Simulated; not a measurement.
# FeO3Ba, PBE +U: a self-consistent calculation at fixed positions

Program: an electronic-structure code (development build), plane waves with its own PAW datasets. The cell is strained, with displaced atoms. It was generated, and needn't be a real material.

## Input

Lengths are in Å, energies in eV and positions fractional. Keys for the starting density, mixing and convergence are left out.

```yaml
crystal:
  lattice:
    - [3.983336, 0.003428, 0.036636]
    - [0.003428, 3.905963, 0.043681]
    - [0.036636, 0.043681, 4.006989]
  atoms:
    - { symbol: Fe, position: [0.476826, 0.511804, 0.516847] }
    - { symbol: O, position: [0.500782, 0.494324, 0.993166] }
    - { symbol: O, position: [0.000762, 0.494458, 0.4998] }
    - { symbol: O, position: [0.508948, 0.993862, 0.506717] }
    - { symbol: Ba, position: [0.005774, 0.00331, 0.026343] }
kpoints:
  mp_grid: { grid: [5, 5, 5], shift: [0.5, 0.5, 0.0] }
magnetization:
  spin_polarized: true
scf:
  occupations: { method: fermi_dirac }
hamiltonian:
  pseudopotentials: { kind: paw }
  xc: pbe
  hubbard:
    projectors: all-electron-ortho-atomic
    sites: [{ species: Fe, l: d, u_eff: 6.49 }]
basis:
  ecutwfc: 420
```

## Result

- Free energy: -12130.7772 eV per cell, -2426.1554 eV per atom (its zero depends on the PAW datasets)
- Energy extrapolated to zero smearing: -12130.7500 eV per cell
- Valence electrons: 44
- k-points at the start of the run: 63
- Spin: collinear
- Total spin moment of the cell: about 4.1 μB

Electrons near each atom are the smooth valence density's integral over a sphere (radii in Å: Fe 1.40, O 0.95, Ba 1.40). The spheres may overlap, only waves up to 11 Å⁻¹ are summed, and the values aren't ionic charges. The spin moments are the program's own, from other spheres that don't overlap.

| Atom | Electrons | Spin moment, μB |
|---|---|---|
| Fe 1 | 16.07 | 3.66 |
| O 2 | 5.66 | 0.00 |
| O 3 | 5.66 | 0.00 |
| O 4 | 5.67 | 0.00 |
| Ba 5 | 7.46 | 0.01 |

Eigenvalues of the Hubbard occupation matrices (spin up; spin down):

- Fe 1 3d: 0.93 0.94 1.00 1.00 1.00; 0.13 0.13 0.14 0.26 0.27

Long-wave Fourier components of the smooth valence density, as the integral over the cell of the density times exp(-iG·r), in electrons:

| h k l | d, Å | Re | Im |
|---|---|---|---|
| 0 0 1 | 4.006 | -12.5 | 0.91 |
| 1 0 0 | 3.983 | -12.4 | -1.75 |
| 0 1 0 | 3.905 | -12.5 | 0.67 |
| 1 0 1 | 2.851 | 9.42 | -0.77 |
| 0 1 1 | 2.828 | 9.23 | -2.68 |
| 1 0 -1 | 2.799 | 8.98 | 3.24 |
| 1 1 0 | 2.791 | 9.28 | 0.67 |
| 1 -1 0 | 2.787 | 9.06 | 2.70 |
| 0 1 -1 | 2.766 | 9.19 | 0.59 |
| 1 1 1 | 2.321 | 3.24 | 0.10 |
| 1 -1 -1 | 2.291 | 3.60 | -3.40 |
| 1 -1 1 | 2.284 | 3.12 | -2.00 |
| 1 1 -1 | 2.260 | 3.14 | -1.32 |
| 0 0 2 | 2.003 | 18.1 | -2.02 |

This state isn't known to be the ground state.
